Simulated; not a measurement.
# CoRu3, PBE0: a self-consistent calculation at fixed positions

Program: an electronic-structure code (development build), plane waves with its own PAW datasets. The cell is a known structure type with other elements put in, at an estimated volume. It was generated, and needn't be a real material.

## Input

Lengths are in Å, energies in eV and positions fractional. Keys for the starting density, mixing and convergence are left out.

```yaml
crystal:
  lattice:
    - [3.835297, 0.0, 0.0]
    - [0.0, 3.835297, 0.0]
    - [0.0, 0.0, 3.835297]
  atoms:
    - { symbol: Co, position: [0.0, 0.0, 0.0] }
    - { symbol: Ru, position: [0.0, 0.5, 0.5] }
    - { symbol: Ru, position: [0.5, 0.0, 0.5] }
    - { symbol: Ru, position: [0.5, 0.5, 0.0] }
kpoints:
  mp_grid: { grid: [3, 3, 3], shift: [0, 0, 0] }
magnetization:
  spin_polarized: false
scf:
  occupations: { method: fermi_dirac }
hamiltonian:
  pseudopotentials: { kind: paw }
  xc: pbe0
basis:
  ecutwfc: 420
```

## Result

The hybrid ran on the mesh above. Its free energy and density were then corrected to a 5×5×5 mesh, by adding the change that a PBE run showed between the two meshes.

- Free energy: -22761.3705 eV per cell, -5690.3426 eV per atom (its zero depends on the PAW datasets)
- Valence electrons: 65
- k-points at the start of the run: 4
- Spin: not polarised

Electrons near each atom are the smooth valence density's integral over a sphere (radii in Å: Co 1.39, Ru 1.40). The spheres may overlap, only waves up to 11 Å⁻¹ are summed, and the values aren't ionic charges.

| Atom | Electrons |
|---|---|
| Co 1 | 16.80 |
| Ru 2 | 15.16 |
| Ru 3 | 15.16 |
| Ru 4 | 15.16 |

Long-wave Fourier components of the smooth valence density, as its integral over the cell times exp(-iG·r), in electrons:

| h k l | d, Å | Re | Im |
|---|---|---|---|
| 0 0 1 | 3.835 | 2.46 | 0.00 |
| 0 1 0 | 3.835 | 2.46 | 0.00 |
| 1 0 0 | 3.835 | 2.46 | 0.00 |
| 0 1 1 | 2.712 | 3.23 | 0.00 |
| 0 1 -1 | 2.712 | 3.23 | 0.00 |
| 1 0 1 | 2.712 | 3.23 | 0.00 |
| 1 0 -1 | 2.712 | 3.23 | 0.00 |
| 1 1 0 | 2.712 | 3.23 | 0.00 |
| 1 -1 0 | 2.712 | 3.23 | 0.00 |
| 1 1 1 | 2.214 | 30.3 | 0.00 |
| 1 1 -1 | 2.214 | 30.3 | 0.00 |
| 1 -1 1 | 2.214 | 30.3 | 0.00 |
| 1 -1 -1 | 2.214 | 30.3 | 0.00 |
| 0 0 2 | 1.918 | 25.1 | 0.00 |

This state isn't known to be the ground state.
